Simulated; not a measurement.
# F6CoTi, a composed functional: a self-consistent calculation at fixed positions

Program: an electronic-structure code (development build), plane waves with its own PAW datasets. The cell is a known structure type with other elements put in, at an estimated volume. It was generated, and needn't be a real material.

## Input

Lengths are in Å, energies in eV and positions fractional. Keys for the starting density, mixing and convergence are left out.

```yaml
crystal:
  lattice:
    - [5.31636174, 0.0, 0.0]
    - [-2.65818038, 4.60410915, 0.0]
    - [-2.65818038, 1.53470305, 4.60089253]
  atoms:
    - { symbol: F, position: [0.3454, 0.2543, 0.2598] }
    - { symbol: F, position: [0.7457, 0.8313, 0.2598] }
    - { symbol: F, position: [0.1687, 0.6546, 0.2598] }
    - { symbol: F, position: [0.6546, 0.7457, 0.7402] }
    - { symbol: F, position: [0.2543, 0.1687, 0.7402] }
    - { symbol: F, position: [0.8313, 0.3454, 0.7402] }
    - { symbol: Co, position: [0.0, 0.0, 0.0] }
    - { symbol: Ti, position: [0.5, 0.5, 0.5] }
kpoints:
  mp_grid: { grid: [4, 4, 4], shift: [0.0, 0.0, 0.0] }
magnetization:
  spin_polarized: false
scf:
  occupations: { method: fermi_dirac, width: 0.0735 }
  lower_state_search: "off"
hamiltonian:
  pseudopotentials: { kind: paw }
  xc:
    exchange: { pbe: { weight: 1.0, kappa: 0.669, mu: 0.2284 } }
    correlation: pbe
basis:
  ecutwfc: 420
```

## Result

- Free energy: -12482.5485 eV per cell, -1560.3186 eV per atom (its zero depends on the PAW datasets)
- Energy extrapolated to zero smearing: -12482.4912 eV per cell
- Valence electrons: 71
- k-points at the start of the run: 14
- Spin: not polarised

Electrons near each atom are the smooth valence density's integral over a sphere (radii in Å: F 0.96, Co 1.39, Ti 1.40). The spheres may overlap, only waves up to 11 Å⁻¹ are summed, and the values aren't ionic charges.

| Atom | Electrons |
|---|---|
| F 1 | 6.70 |
| F 2 | 6.70 |
| F 3 | 6.70 |
| F 4 | 6.70 |
| F 5 | 6.70 |
| F 6 | 6.70 |
| Co 7 | 16.49 |
| Ti 8 | 11.83 |

Long-wave Fourier components of the smooth valence density, as its integral over the cell times exp(-iG·r), in electrons:

| h k l | d, Å | Re | Im |
|---|---|---|---|
| 0 0 1 | 4.601 | 3.07 | 0.00 |
| 1 0 0 | 4.367 | 4.13 | 0.00 |
| 1 -1 -1 | 4.367 | 4.13 | 0.00 |
| 0 1 0 | 4.367 | 4.13 | 0.00 |
| 1 0 -1 | 3.830 | 30.4 | 0.00 |
| 1 -1 0 | 3.830 | 30.4 | 0.00 |
| 0 1 1 | 3.830 | 30.4 | 0.00 |
| 1 0 1 | 2.761 | 11.3 | 0.00 |
| 0 1 -1 | 2.761 | 11.3 | 0.00 |
| 1 -1 -2 | 2.761 | 11.3 | 0.00 |
| 2 -1 -1 | 2.658 | 5.40 | 0.00 |
| 1 1 0 | 2.658 | 5.40 | 0.00 |
| 1 -2 -1 | 2.658 | 5.40 | 0.00 |
| 1 -1 1 | 2.368 | 5.28 | 0.00 |

This state isn't known to be the ground state.
